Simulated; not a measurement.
# Ca4I4H4, PBE: a self-consistent calculation at fixed positions

Program: an electronic-structure code (development build), plane waves with its own PAW datasets. The cell is a crystal's, with a point defect. It was generated, and needn't be a real material.

## Input

Lengths are in Å, energies in eV and positions fractional. Keys for the starting density, mixing and convergence are left out.

```yaml
crystal:
  lattice:
    - [7.860938, 0.072719, 0.073668]
    - [0.03636, 4.053686, 0.015101]
    - [0.080897, 0.033166, 8.824578]
  atoms:
    - { symbol: Ca, position: [0.986313, 0.510016, 0.124816] }
    - { symbol: Ca, position: [0.510439, 0.484127, 0.144563] }
    - { symbol: I, position: [0.284931, 0.963544, 0.841494] }
    - { symbol: Ca, position: [0.744739, 0.030844, 0.824042] }
    - { symbol: H, position: [0.01363, 0.040563, 0.997508] }
    - { symbol: H, position: [0.501113, 0.053139, 0.006593] }
    - { symbol: H, position: [0.261747, 0.526087, 0.015259] }
    - { symbol: H, position: [0.761019, 0.525462, 0.026325] }
    - { symbol: I, position: [0.005238, 0.47054, 0.66616] }
    - { symbol: I, position: [0.476801, 0.429696, 0.659987] }
    - { symbol: I, position: [0.27995, 0.036401, 0.333969] }
    - { symbol: Ca, position: [0.753596, 0.047881, 0.323764] }
kpoints:
  mp_grid: { grid: [3, 5, 2], shift: [0.5, 0.0, 0.0] }
magnetization:
  spin_polarized: false
scf:
  occupations: { method: fermi_dirac }
  lower_state_search: "off"
hamiltonian:
  pseudopotentials: { kind: paw }
  xc: pbe
basis:
  ecutwfc: 420
```

## Result

- Free energy: -37385.1425 eV per cell, -3115.4285 eV per atom (its zero depends on the PAW datasets)
- Energy extrapolated to zero smearing: -37385.0756 eV per cell
- Valence electrons: 112
- k-points at the start of the run: 16
- Spin: not polarised

Electrons near each atom are the smooth valence density's integral over a sphere (radii in Å: Ca 1.40, I 1.40, H 0.66). The spheres may overlap, only waves up to 11 Å⁻¹ are summed, and the values aren't ionic charges.

| Atom | Electrons |
|---|---|
| Ca 1 | 8.51 |
| Ca 2 | 8.53 |
| I 3 | 15.07 |
| Ca 4 | 8.38 |
| H 5 | 0.61 |
| H 6 | 0.63 |
| H 7 | 0.59 |
| H 8 | 0.67 |
| I 9 | 15.12 |
| I 10 | 15.14 |
| I 11 | 15.11 |
| Ca 12 | 8.37 |

Long-wave Fourier components of the smooth valence density, as the integral over the cell of the density times exp(-iG·r), in electrons:

| h k l | d, Å | Re | Im |
|---|---|---|---|
| 0 0 1 | 8.823 | 0.17 | 12.8 |
| 1 0 0 | 7.859 | -6.24 | -14.3 |
| 1 0 1 | 5.923 | 3.27 | 2.30 |
| 1 0 -1 | 5.816 | -2.09 | 1.17 |
| 0 0 2 | 4.412 | -30.5 | -3.46 |
| 0 1 0 | 4.053 | 0.10 | -11.5 |
| 2 0 0 | 3.929 | 1.39 | 12.7 |
| 1 0 2 | 3.878 | 12.8 | -0.74 |
| 1 0 -2 | 3.817 | -6.75 | 7.71 |
| 0 1 1 | 3.693 | 4.56 | -2.74 |
| 0 1 -1 | 3.673 | 2.82 | 15.7 |
| 1 1 0 | 3.629 | -3.44 | -5.43 |
| 2 0 1 | 3.614 | -5.49 | 10.1 |
| 1 -1 0 | 3.576 | -7.97 | -13.0 |

This state isn't known to be the ground state.
